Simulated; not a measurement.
# F6KAsCs2, PBE0: a self-consistent calculation at fixed positions

Program: an electronic-structure code (development build), plane waves with its own PAW datasets. The cell is a known structure type with other elements put in, at an estimated volume. It was generated, and needn't be a real material.

## Input

Lengths are in Å, energies in eV and positions fractional. Keys for the starting density, mixing and convergence are left out.

```yaml
crystal:
  lattice:
    - [0.0, 4.620797, 4.620797]
    - [4.620797, 0.0, 4.620797]
    - [4.620797, 4.620797, 0.0]
  atoms:
    - { symbol: F, position: [0.76, 0.24, 0.24] }
    - { symbol: F, position: [0.24, 0.76, 0.24] }
    - { symbol: F, position: [0.24, 0.76, 0.76] }
    - { symbol: F, position: [0.76, 0.24, 0.76] }
    - { symbol: F, position: [0.24, 0.24, 0.76] }
    - { symbol: F, position: [0.76, 0.76, 0.24] }
    - { symbol: K, position: [0.5, 0.5, 0.5] }
    - { symbol: As, position: [0.0, 0.0, 0.0] }
    - { symbol: Cs, position: [0.25, 0.25, 0.25] }
    - { symbol: Cs, position: [0.75, 0.75, 0.75] }
kpoints:
  mp_grid: { grid: [2, 2, 2], shift: [0, 0, 0] }
magnetization:
  spin_polarized: false
scf:
  occupations: { method: cold, width: 0.02 }
hamiltonian:
  pseudopotentials: { kind: paw }
  xc: pbe0
basis:
  ecutwfc: 420
```

## Result

The hybrid ran on the mesh above. Its free energy and density were then corrected to a 4×4×4 mesh, by adding the change that a PBE run showed between the two meshes.

- Free energy: -22602.2386 eV per cell, -2260.2239 eV per atom (its zero depends on the PAW datasets)
- Valence electrons: 84
- k-points at the start of the run: 3
- Spin: not polarised

Electrons near each atom are the smooth valence density's integral over a sphere (radii in Å: F 0.96, K 1.40, As 1.40, Cs 1.40). The spheres may overlap, only waves up to 11 Å⁻¹ are summed, and the values aren't ionic charges.

| Atom | Electrons |
|---|---|
| F 1 | 6.69 |
| F 2 | 6.69 |
| F 3 | 6.69 |
| F 4 | 6.69 |
| F 5 | 6.69 |
| F 6 | 6.69 |
| K 7 | 7.99 |
| As 8 | 13.30 |
| Cs 9 | 6.68 |
| Cs 10 | 6.68 |

Long-wave Fourier components of the smooth valence density, as its integral over the cell times exp(-iG·r), in electrons:

| h k l | d, Å | Re | Im |
|---|---|---|---|
| 0 0 1 | 5.336 | 7.78 | 0.00 |
| 0 1 0 | 5.336 | 7.78 | 0.00 |
| 1 0 0 | 5.336 | 7.78 | 0.00 |
| 1 1 1 | 5.336 | 7.78 | 0.00 |
| 0 1 1 | 4.621 | 20.9 | 0.00 |
| 1 0 1 | 4.621 | 20.9 | 0.00 |
| 1 1 0 | 4.621 | 20.9 | 0.00 |
| 0 1 -1 | 3.267 | 11.3 | 0.00 |
| 1 0 -1 | 3.267 | 11.3 | 0.00 |
| 1 1 2 | 3.267 | 11.3 | 0.00 |
| 1 -1 0 | 3.267 | 11.3 | 0.00 |
| 1 2 1 | 3.267 | 11.3 | 0.00 |
| 2 1 1 | 3.267 | 11.3 | 0.00 |
| 0 1 2 | 2.786 | 3.91 | 0.00 |

This state isn't known to be the ground state.
